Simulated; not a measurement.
# Co2TiGa, r2SCAN: a self-consistent calculation at fixed positions

Program: an electronic-structure code (development build), plane waves with its own PAW datasets. The cell is a known structure type with other elements put in, at an estimated volume. It was generated, and needn't be a real material.

## Input

Lengths are in Å, energies in eV and positions fractional. Keys for the starting density, mixing and convergence are left out.

```yaml
crystal:
  lattice:
    - [0.0, 2.955555, 2.955555]
    - [2.955555, 0.0, 2.955555]
    - [2.955555, 2.955555, 0.0]
  atoms:
    - { symbol: Co, position: [0.25, 0.25, 0.25] }
    - { symbol: Co, position: [0.75, 0.75, 0.75] }
    - { symbol: Ti, position: [0.0, 0.0, 0.0] }
    - { symbol: Ga, position: [0.5, 0.5, 0.5] }
kpoints:
  mp_grid: { grid: [5, 5, 5], shift: [0.0, 0.0, 0.0] }
magnetization:
  spin_polarized: false
scf:
  occupations: { method: fermi_dirac }
  lower_state_search: "off"
hamiltonian:
  pseudopotentials: { kind: paw }
  xc: r2scan
basis:
  ecutwfc: 500
```

## Result

- Free energy: -16559.3233 eV per cell, -4139.8308 eV per atom (its zero depends on the PAW datasets)
- Energy extrapolated to zero smearing: -16559.2580 eV per cell
- Valence electrons: 59
- k-points at the start of the run: 10
- Spin: not polarised

Electrons near each atom are the smooth valence density's integral over a sphere (radii in Å: Co 1.39, Ti 1.40, Ga 1.40). The spheres may overlap, only waves up to 11 Å⁻¹ are summed, and the values aren't ionic charges.

| Atom | Electrons |
|---|---|
| Co 1 | 16.95 |
| Co 2 | 16.95 |
| Ti 3 | 11.16 |
| Ga 4 | 12.62 |

Long-wave Fourier components of the smooth valence density, as its integral over the cell times exp(-iG·r), in electrons:

| h k l | d, Å | Re | Im |
|---|---|---|---|
| 0 0 1 | 3.413 | -1.73 | 0.00 |
| 0 1 0 | 3.413 | -1.73 | 0.00 |
| 1 0 0 | 3.413 | -1.73 | 0.00 |
| 1 1 1 | 3.413 | -1.73 | 0.00 |
| 0 1 1 | 2.956 | -8.89 | 0.00 |
| 1 0 1 | 2.956 | -8.89 | 0.00 |
| 1 1 0 | 2.956 | -8.89 | 0.00 |
| 0 1 -1 | 2.090 | 32.0 | 0.00 |
| 1 0 -1 | 2.090 | 32.0 | 0.00 |
| 1 1 2 | 2.090 | 32.0 | 0.00 |
| 1 2 1 | 2.090 | 32.0 | 0.00 |
| 1 -1 0 | 2.090 | 32.0 | 0.00 |
| 2 1 1 | 2.090 | 32.0 | 0.00 |
| 0 1 2 | 1.782 | -2.25 | 0.00 |

This state isn't known to be the ground state.
